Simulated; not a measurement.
# TiPbO3, PBE with spin-orbit coupling: a self-consistent calculation at fixed positions

Program: an electronic-structure code (development build), plane waves with its own PAW datasets. The cell is a crystal's, with a point defect. It was generated, and needn't be a real material.

## Input

Lengths are in Å, energies in eV and positions fractional. Keys for the starting density, mixing and convergence are left out.

```yaml
crystal:
  lattice:
    - [4.045265, 0.052677, 0.023481]
    - [0.055455, 4.240702, 0.113863]
    - [0.022747, 0.104778, 3.923609]
  atoms:
    - { symbol: Ti, position: [0.938213, 0.066104, 0.970386], spin: 1, spin_axis: [0.31553, 0.94854, -0.0267] }
    - { symbol: Pb, position: [0.426249, 0.451783, 0.548193] }
    - { symbol: O, position: [0.499993, 0.498969, 0.001458] }
    - { symbol: O, position: [0.541965, 0.968034, 0.498131] }
    - { symbol: O, position: [0.026842, 0.542913, 0.548473] }
kpoints:
  mp_grid: { grid: [5, 4, 5], shift: [0.5, 0.5, 0.5] }
magnetization:
  noncollinear: true
  spin_orbit: true
scf:
  occupations: { method: cold, width: 0.1098 }
hamiltonian:
  pseudopotentials: { kind: paw_fr }
  xc: pbe
basis:
  ecutwfc: 420
```

## Result

- Free energy: -16137.9424 eV per cell, -3227.5885 eV per atom (its zero depends on the PAW datasets)
- Energy extrapolated to zero smearing: -16137.9450 eV per cell
- Valence electrons: 44
- k-points at the start of the run: 100
- Spin: spinor wavefunctions
- Total spin moment of the cell: about (0.5, 1.8, 0.4) μB

Electrons near each atom are the smooth valence density's integral over a sphere (radii in Å: Ti 1.40, Pb 1.40, O 0.95). The spheres may overlap, only waves up to 11 Å⁻¹ are summed, and the values aren't ionic charges. The spin moments are the program's own, under a smooth weight round each atom that overlaps its neighbours', so an atom can show some of a neighbour's spin and they needn't add up to the total.

| Atom | Electrons | Spin moment (x, y, z), μB |
|---|---|---|
| Ti 1 | 10.35 | 0.38, 1.36, 0.34 |
| Pb 2 | 13.60 | 0.00, 0.01, 0.00 |
| O 3 | 5.80 | 0.00, 0.01, 0.00 |
| O 4 | 5.61 | 0.00, 0.01, 0.00 |
| O 5 | 5.96 | 0.00, 0.02, 0.01 |

Long-wave Fourier components of the smooth valence density, as its integral over the cell times exp(-iG·r), in electrons:

| h k l | d, Å | Re | Im |
|---|---|---|---|
| 0 1 0 | 4.235 | -6.38 | -4.12 |
| 1 0 0 | 4.044 | -5.56 | -0.34 |
| 0 0 1 | 3.919 | -5.36 | 5.81 |
| 1 1 0 | 2.963 | 8.40 | 7.17 |
| 0 1 1 | 2.956 | 9.27 | -4.99 |
| 1 -1 0 | 2.888 | 7.96 | 7.71 |
| 1 0 1 | 2.829 | 8.63 | 5.87 |
| 0 1 -1 | 2.803 | 7.15 | -0.73 |
| 1 0 -1 | 2.800 | 7.26 | 4.37 |
| 1 1 1 | 2.417 | 11.2 | -4.46 |
| 1 -1 -1 | 2.358 | 10.2 | 0.79 |
| 1 1 -1 | 2.314 | 13.9 | -6.75 |
| 1 -1 1 | 2.294 | 8.15 | 3.35 |
| 0 2 0 | 2.118 | 16.6 | -1.52 |

This state isn't known to be the ground state.
